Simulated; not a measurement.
# Mn2Pt2Si2, PBE: a self-consistent calculation at fixed positions

Program: an electronic-structure code (development build), plane waves with its own PAW datasets. The cell is a known structure type with other elements put in, at an estimated volume. It was generated, and needn't be a real material.

## Input

Lengths are in Å, energies in eV and positions fractional. Keys for the starting density, mixing and convergence are left out.

```yaml
crystal:
  lattice:
    - [3.833142, 0.0, 0.0]
    - [0.0, 3.833142, 0.0]
    - [0.0, 0.0, 5.810432]
  atoms:
    - { symbol: Mn, position: [0.0, 0.0, 0.0] }
    - { symbol: Mn, position: [0.5, 0.5, 0.0] }
    - { symbol: Pt, position: [0.5, 0.0, 0.727] }
    - { symbol: Pt, position: [0.0, 0.5, 0.273] }
    - { symbol: Si, position: [0.5, 0.0, 0.28] }
    - { symbol: Si, position: [0.0, 0.5, 0.72] }
kpoints:
  mp_grid: { grid: [5, 5, 3], shift: [0.5, 0.5, 0.0] }
magnetization:
  spin_polarized: false
scf:
  occupations: { method: fermi_dirac }
  lower_state_search: "off"
hamiltonian:
  pseudopotentials: { kind: paw }
  xc: pbe
basis:
  ecutwfc: 420
```

## Result

- Free energy: -34116.2166 eV per cell, -5686.0361 eV per atom (its zero depends on the PAW datasets)
- Energy extrapolated to zero smearing: -34116.1098 eV per cell
- Valence electrons: 74
- k-points at the start of the run: 12
- Spin: not polarised

Electrons near each atom are the smooth valence density's integral over a sphere (radii in Å: Mn 1.40, Pt 1.40, Si 1.40). The spheres may overlap, only waves up to 11 Å⁻¹ are summed, and the values aren't ionic charges.

| Atom | Electrons |
|---|---|
| Mn 1 | 15.19 |
| Mn 2 | 15.19 |
| Pt 3 | 17.21 |
| Pt 4 | 17.21 |
| Si 5 | 3.52 |
| Si 6 | 3.52 |

Long-wave Fourier components of the smooth valence density, as the integral over the cell of the density times exp(-iG·r), in electrons:

| h k l | d, Å | Re | Im |
|---|---|---|---|
| 0 0 1 | 5.810 | 21.4 | 0.00 |
| 0 1 1 | 3.200 | 0.00 | 20.2 |
| 0 1 -1 | 3.200 | 0.00 | -20.2 |
| 1 0 1 | 3.200 | 0.00 | -20.2 |
| 1 0 -1 | 3.200 | 0.00 | 20.2 |
| 0 0 2 | 2.905 | -1.44 | 0.00 |
| 1 1 0 | 2.710 | -1.49 | 0.00 |
| 1 -1 0 | 2.710 | -1.49 | 0.00 |
| 1 1 1 | 2.456 | 20.6 | 0.00 |
| 1 1 -1 | 2.456 | 20.6 | 0.00 |
| 1 -1 1 | 2.456 | 20.6 | 0.00 |
| 1 -1 -1 | 2.456 | 20.6 | 0.00 |
| 0 1 2 | 2.315 | 0.00 | -4.39 |
| 0 1 -2 | 2.315 | 0.00 | 4.39 |

This state isn't known to be the ground state. Spin polarisation was switched off, and a magnetic state may lie much lower.
